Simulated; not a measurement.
# F12Cd2Ti2, PBE: a self-consistent calculation at fixed positions

Program: an electronic-structure code (development build), plane waves with its own PAW datasets. The cell matches entry 1527894 of the Crystallography Open Database, at 0.967 times its volume per atom.

## Input

Lengths are in Å, energies in eV and positions fractional. Keys for the starting density, mixing and convergence are left out.

```yaml
crystal:
  lattice:
    - [2.65023335, 1.5301142, 4.67746408]
    - [-5.30046669, 3.0602284, 9.35492815]
    - [0.0, -3.0602284, 4.67746408]
  atoms:
    - { symbol: F, position: [0.385, 0.3925, 0.04] }
    - { symbol: F, position: [0.385, 0.8925, 0.04] }
    - { symbol: F, position: [0.04, 0.1925, 0.785] }
    - { symbol: F, position: [0.04, 0.6925, 0.785] }
    - { symbol: F, position: [0.785, 0.02, 0.385] }
    - { symbol: F, position: [0.785, 0.52, 0.385] }
    - { symbol: F, position: [0.615, 0.1075, 0.96] }
    - { symbol: F, position: [0.615, 0.6075, 0.96] }
    - { symbol: F, position: [0.96, 0.3075, 0.215] }
    - { symbol: F, position: [0.96, 0.8075, 0.215] }
    - { symbol: F, position: [0.215, 0.48, 0.615] }
    - { symbol: F, position: [0.215, 0.98, 0.615] }
    - { symbol: Cd, position: [0.0, 0.0, 0.0] }
    - { symbol: Cd, position: [0.0, 0.5, 0.0] }
    - { symbol: Ti, position: [0.5, 0.25, 0.5], spin: 1.0 }
    - { symbol: Ti, position: [0.5, 0.75, 0.5], spin: 1.0 }
kpoints:
  mp_grid: { grid: [4, 2, 4], shift: [0.5, 0.0, 0.5] }
magnetization:
  spin_polarized: true
scf:
  occupations: { method: fermi_dirac }
hamiltonian:
  pseudopotentials: { kind: paw }
  xc: pbe
basis:
  ecutwfc: 420
```

## Result

- Free energy: -31199.2137 eV per cell, -1949.9509 eV per atom (its zero depends on the PAW datasets)
- Energy extrapolated to zero smearing: -31199.0643 eV per cell
- Valence electrons: 148
- k-points at the start of the run: 16
- Spin: collinear
- Total spin moment of the cell: about 0.1 μB

Electrons near each atom are the smooth valence density's integral over a sphere (radii in Å: F 0.96, Cd 1.40, Ti 1.40). The spheres may overlap, only waves up to 11 Å⁻¹ are summed, and the values aren't ionic charges. The spin moments are the program's own, from other spheres that don't overlap.

| Atom | Electrons | Spin moment, μB |
|---|---|---|
| F 1 | 6.71 | -0.10 |
| F 2 | 6.71 | -0.10 |
| F 3 | 6.71 | -0.10 |
| F 4 | 6.71 | -0.10 |
| F 5 | 6.71 | -0.10 |
| F 6 | 6.71 | -0.10 |
| F 7 | 6.71 | -0.10 |
| F 8 | 6.71 | -0.10 |
| F 9 | 6.71 | -0.10 |
| F 10 | 6.71 | -0.10 |
| F 11 | 6.71 | -0.10 |
| F 12 | 6.71 | -0.10 |
| Cd 13 | 20.52 | -0.29 |
| Cd 14 | 20.52 | -0.29 |
| Ti 15 | 10.03 | 0.81 |
| Ti 16 | 10.03 | 0.81 |

Long-wave Fourier components of the smooth valence density, as its integral over the cell times exp(-iG·r), in electrons:

| h k l | d, Å | Re | Im |
|---|---|---|---|
| 1 2 1 | 4.678 | 33.8 | 0.00 |
| 0 0 1 | 4.363 | 25.6 | 0.00 |
| 1 0 0 | 4.363 | 25.6 | 0.00 |
| 0 2 0 | 4.363 | 25.6 | 0.00 |
| 1 2 0 | 3.841 | 47.8 | 0.00 |
| 1 0 1 | 3.841 | 47.8 | 0.00 |
| 0 2 1 | 3.841 | 47.8 | 0.00 |
| 1 2 2 | 2.787 | 42.5 | 0.00 |
| 2 2 1 | 2.787 | 42.5 | 0.00 |
| 1 4 1 | 2.787 | 42.5 | 0.00 |
| 1 0 -1 | 2.650 | 8.89 | 0.00 |
| 0 2 -1 | 2.650 | 8.89 | 0.00 |
| 1 -2 0 | 2.650 | 8.89 | 0.00 |
| 2 4 1 | 2.394 | 2.73 | 0.00 |

This state isn't known to be the ground state.
